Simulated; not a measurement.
# CuCrS2, HSE06: a self-consistent calculation at fixed positions

Program: an electronic-structure code (development build), plane waves with its own PAW datasets. The cell is strained, with displaced atoms. It was generated, and needn't be a real material.

## Input

Lengths are in Å, energies in eV and positions fractional. Keys for the starting density, mixing and convergence are left out.

```yaml
crystal:
  lattice:
    - [3.515066, -0.072057, 0.016005]
    - [-1.819936, 3.070302, -0.041268]
    - [0.070255, -2.091613, 6.261538]
  atoms:
    - { symbol: Cu, position: [0.156111, 0.275274, 0.457874], spin: 1.0 }
    - { symbol: Cr, position: [0.964721, 0.943818, 0.997186], spin: -3.0 }
    - { symbol: S, position: [0.361272, 0.590694, 0.796452], spin: 0.0 }
    - { symbol: S, position: [0.714022, 0.434232, 0.204618], spin: 0.0 }
kpoints:
  mp_grid: { grid: [6, 6, 3], shift: [0, 0, 0] }
magnetization:
  spin_polarized: true
scf:
  occupations: { method: fermi_dirac }
hamiltonian:
  pseudopotentials: { kind: paw }
  xc: hse06
basis:
  ecutwfc: 420
```

## Result

- Free energy: -11808.0833 eV per cell, -2952.0208 eV per atom (its zero depends on the PAW datasets)
- Energy extrapolated to zero smearing: -11808.0832 eV per cell
- Valence electrons: 45
- k-points at the start of the run: 56
- Spin: collinear
- Total spin moment of the cell: about -3.0 μB

Electrons near each atom are the smooth valence density's integral over a sphere (radii in Å: Cu 1.40, Cr 1.40, S 1.32). The spheres may overlap, only waves up to 11 Å⁻¹ are summed, and the values aren't ionic charges. The spin moments are the program's own, from other spheres that don't overlap.

| Atom | Electrons | Spin moment, μB |
|---|---|---|
| Cu 1 | 18.53 | 0.00 |
| Cr 2 | 13.64 | -2.52 |
| S 3 | 5.72 | 0.05 |
| S 4 | 5.53 | 0.05 |

Long-wave Fourier components of the smooth valence density, as the integral over the cell of the density times exp(-iG·r), in electrons:

| h k l | d, Å | Re | Im |
|---|---|---|---|
| 0 0 1 | 6.238 | -1.76 | -4.37 |
| 0 0 2 | 3.119 | 17.7 | 7.85 |
| 1 -1 0 | 3.044 | 20.0 | 8.80 |
| 0 1 -1 | 3.003 | 15.9 | 16.3 |
| 1 -1 1 | 2.955 | -3.44 | -12.5 |
| 1 0 0 | 2.948 | 14.8 | -9.49 |
| 0 1 0 | 2.866 | 1.93 | -10.6 |
| 1 0 -1 | 2.848 | -0.36 | 16.5 |
| 0 1 -2 | 2.570 | 3.16 | -8.10 |
| 1 -1 -1 | 2.559 | -0.16 | -8.08 |
| 1 0 1 | 2.514 | 0.38 | 10.1 |
| 1 -1 2 | 2.407 | 9.96 | 12.0 |
| 1 0 -2 | 2.339 | 8.04 | -11.2 |
| 0 1 1 | 2.331 | 3.73 | 15.7 |

This state isn't known to be the ground state. A hybrid can settle in a wrong state on a partly filled d or f shell, so these values are doubtful.
